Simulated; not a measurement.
# Mo4B4Pd4, PBE: a self-consistent calculation at fixed positions

Program: an electronic-structure code (development build), plane waves with its own PAW datasets. The cell is a known structure type with other elements put in, at an estimated volume. It was generated, and needn't be a real material.

## Input

Lengths are in Å, energies in eV and positions fractional. Keys for the starting density, mixing and convergence are left out.

```yaml
crystal:
  lattice:
    - [5.858243, 0.0, 0.0]
    - [0.0, 3.298004, 0.0]
    - [0.0, 0.0, 6.76948]
  atoms:
    - { symbol: Mo, position: [0.0271, 0.25, 0.1733] }
    - { symbol: Mo, position: [0.4729, 0.75, 0.6733] }
    - { symbol: Mo, position: [0.5271, 0.25, 0.3267] }
    - { symbol: Mo, position: [0.9729, 0.75, 0.8267] }
    - { symbol: B, position: [0.2705, 0.25, 0.8614] }
    - { symbol: B, position: [0.2295, 0.75, 0.3614] }
    - { symbol: B, position: [0.7705, 0.25, 0.6386] }
    - { symbol: B, position: [0.7295, 0.75, 0.1386] }
    - { symbol: Pd, position: [0.1478, 0.25, 0.5556] }
    - { symbol: Pd, position: [0.3522, 0.75, 0.0556] }
    - { symbol: Pd, position: [0.6478, 0.25, 0.9444] }
    - { symbol: Pd, position: [0.8522, 0.75, 0.4444] }
kpoints:
  mp_grid: { grid: [3, 6, 3], shift: [0.5, 0.0, 0.5] }
magnetization:
  spin_polarized: false
scf:
  occupations: { method: cold, width: 0.0823 }
  lower_state_search: "off"
hamiltonian:
  pseudopotentials: { kind: paw }
  xc: pbe
basis:
  ecutwfc: 420
```

## Result

- Free energy: -48338.5361 eV per cell, -4028.2113 eV per atom (its zero depends on the PAW datasets)
- Energy extrapolated to zero smearing: -48338.5336 eV per cell
- Valence electrons: 140
- k-points at the start of the run: 16
- Spin: not polarised

Electrons near each atom are the smooth valence density's integral over a sphere (radii in Å: Mo 1.40, B 1.15, Pd 1.40). The spheres may overlap, only waves up to 11 Å⁻¹ are summed, and the values aren't ionic charges.

| Atom | Electrons |
|---|---|
| Mo 1 | 12.93 |
| Mo 2 | 12.93 |
| Mo 3 | 12.93 |
| Mo 4 | 12.93 |
| B 5 | 3.16 |
| B 6 | 3.16 |
| B 7 | 3.16 |
| B 8 | 3.16 |
| Pd 9 | 18.21 |
| Pd 10 | 18.21 |
| Pd 11 | 18.21 |
| Pd 12 | 18.21 |

Long-wave Fourier components of the smooth valence density, as its integral over the cell times exp(-iG·r), in electrons:

| h k l | d, Å | Re | Im |
|---|---|---|---|
| 1 0 1 | 4.430 | -14.3 | 0.00 |
| 1 0 -1 | 4.430 | -14.3 | 0.00 |
| 0 0 2 | 3.385 | 17.9 | 0.00 |
| 0 1 1 | 2.965 | -7.07 | 0.00 |
| 0 1 -1 | 2.965 | 7.07 | 0.00 |
| 1 0 2 | 2.931 | -22.4 | 0.00 |
| 1 0 -2 | 2.931 | 22.4 | 0.00 |
| 2 0 0 | 2.929 | 10.3 | 0.00 |
| 2 0 1 | 2.688 | 4.90 | 0.00 |
| 2 0 -1 | 2.688 | -4.90 | 0.00 |
| 1 1 1 | 2.645 | 26.3 | 0.00 |
| 1 1 -1 | 2.645 | 26.3 | 0.00 |
| 1 -1 1 | 2.645 | -26.3 | 0.00 |
| 1 -1 -1 | 2.645 | -26.3 | 0.00 |

This state isn't known to be the ground state.
